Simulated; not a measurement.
# GeP2NC3H11, r2SCAN: a self-consistent calculation at fixed positions

Program: an electronic-structure code (development build), plane waves with its own PAW datasets. The system is an isolated atom, molecule or cluster in a periodic box.

## Input

Lengths are in Å, energies in eV and positions fractional. Keys for the starting density, mixing and convergence are left out.

```yaml
crystal:
  lattice:
    - [13.362221, 0.0, 0.0]
    - [0.0, 17.334764, 0.0]
    - [0.0, 0.0, 14.899662]
  atoms:
    - { symbol: Ge, position: [0.52948648, 0.523612081, 0.509970943] }
    - { symbol: P, position: [0.571232274, 0.401759572, 0.538986523] }
    - { symbol: "N", position: [0.484103045, 0.581648961, 0.591014562] }
    - { symbol: P, position: [0.446558794, 0.678126493, 0.566376928] }
    - { symbol: C, position: [0.4527112, 0.372639391, 0.590283054] }
    - { symbol: C, position: [0.547946943, 0.363032382, 0.426642935] }
    - { symbol: C, position: [0.542467906, 0.56817199, 0.386127195] }
    - { symbol: H, position: [0.391297883, 0.663538344, 0.491312141] }
    - { symbol: H, position: [0.535924152, 0.698374398, 0.523093076] }
    - { symbol: H, position: [0.453832331, 0.310497901, 0.601891064] }
    - { symbol: H, position: [0.391571145, 0.384543467, 0.5423351] }
    - { symbol: H, position: [0.440714064, 0.40355244, 0.649078706] }
    - { symbol: H, position: [0.478751083, 0.383667168, 0.402400939] }
    - { symbol: H, position: [0.54885799, 0.301625602, 0.429415147] }
    - { symbol: H, position: [0.608702117, 0.382464618, 0.381791773] }
    - { symbol: H, position: [0.561911672, 0.626144966, 0.389949727] }
    - { symbol: H, position: [0.599220024, 0.535535825, 0.352703864] }
    - { symbol: H, position: [0.475468103, 0.561517478, 0.350921294] }
kpoints:
  mp_grid: { grid: [1, 1, 1], shift: [0.0, 0.0, 0.0] }
magnetization:
  spin_polarized: false
scf:
  occupations: { method: fermi_dirac, width: 0.0475 }
  lower_state_search: "off"
hamiltonian:
  pseudopotentials: { kind: paw }
  xc: r2scan
basis:
  ecutwfc: 500
```

## Result

- Free energy: -7135.7096 eV per cell, -396.4283 eV per atom (its zero depends on the PAW datasets)
- Energy extrapolated to zero smearing: -7135.7096 eV per cell
- Valence electrons: 52
- k-points at the start of the run: 1
- Spin: not polarised

Electrons near each atom are the smooth valence density's integral over a sphere (radii in Å: Ge 1.40, P 1.39, N 1.02, C 1.06, H 0.66). The spheres may overlap, only waves up to 11 Å⁻¹ are summed, and the values aren't ionic charges.

| Atom | Electrons |
|---|---|
| Ge 1 | 13.84 |
| P 2 | 5.18 |
| N 3 | 5.04 |
| P 4 | 5.28 |
| C 5 | 4.58 |
| C 6 | 4.59 |
| C 7 | 4.56 |
| H 8 | 0.81 |
| H 9 | 0.77 |
| H 10 | 0.87 |
| H 11 | 0.86 |
| H 12 | 0.93 |
| H 13 | 0.92 |
| H 14 | 0.90 |
| H 15 | 0.86 |
| H 16 | 0.93 |
| H 17 | 0.90 |
| H 18 | 0.93 |

Long-wave Fourier components of the smooth valence density, as the integral over the cell of the density times exp(-iG·r), in electrons:

| h k l | d, Å | Re | Im |
|---|---|---|---|
| 0 1 0 | 17.335 | -40.0 | 0.72 |
| 0 0 1 | 14.900 | -45.2 | 2.58 |
| 1 0 0 | 13.362 | -47.9 | 3.45 |
| 0 1 1 | 11.299 | 34.3 | -1.91 |
| 0 1 -1 | 11.299 | 35.4 | 0.53 |
| 1 1 0 | 10.583 | 38.9 | -4.87 |
| 1 -1 0 | 10.583 | 35.2 | -2.92 |
| 1 0 1 | 9.948 | 45.2 | -5.59 |
| 1 0 -1 | 9.948 | 38.1 | -0.69 |
| 0 2 0 | 8.667 | 15.1 | -1.26 |
| 1 1 1 | 8.628 | -36.0 | 5.51 |
| 1 1 -1 | 8.628 | -32.3 | 3.34 |
| 1 -1 1 | 8.628 | -33.5 | 3.97 |
| 1 -1 -1 | 8.628 | -27.5 | 1.25 |

This state isn't known to be the ground state.
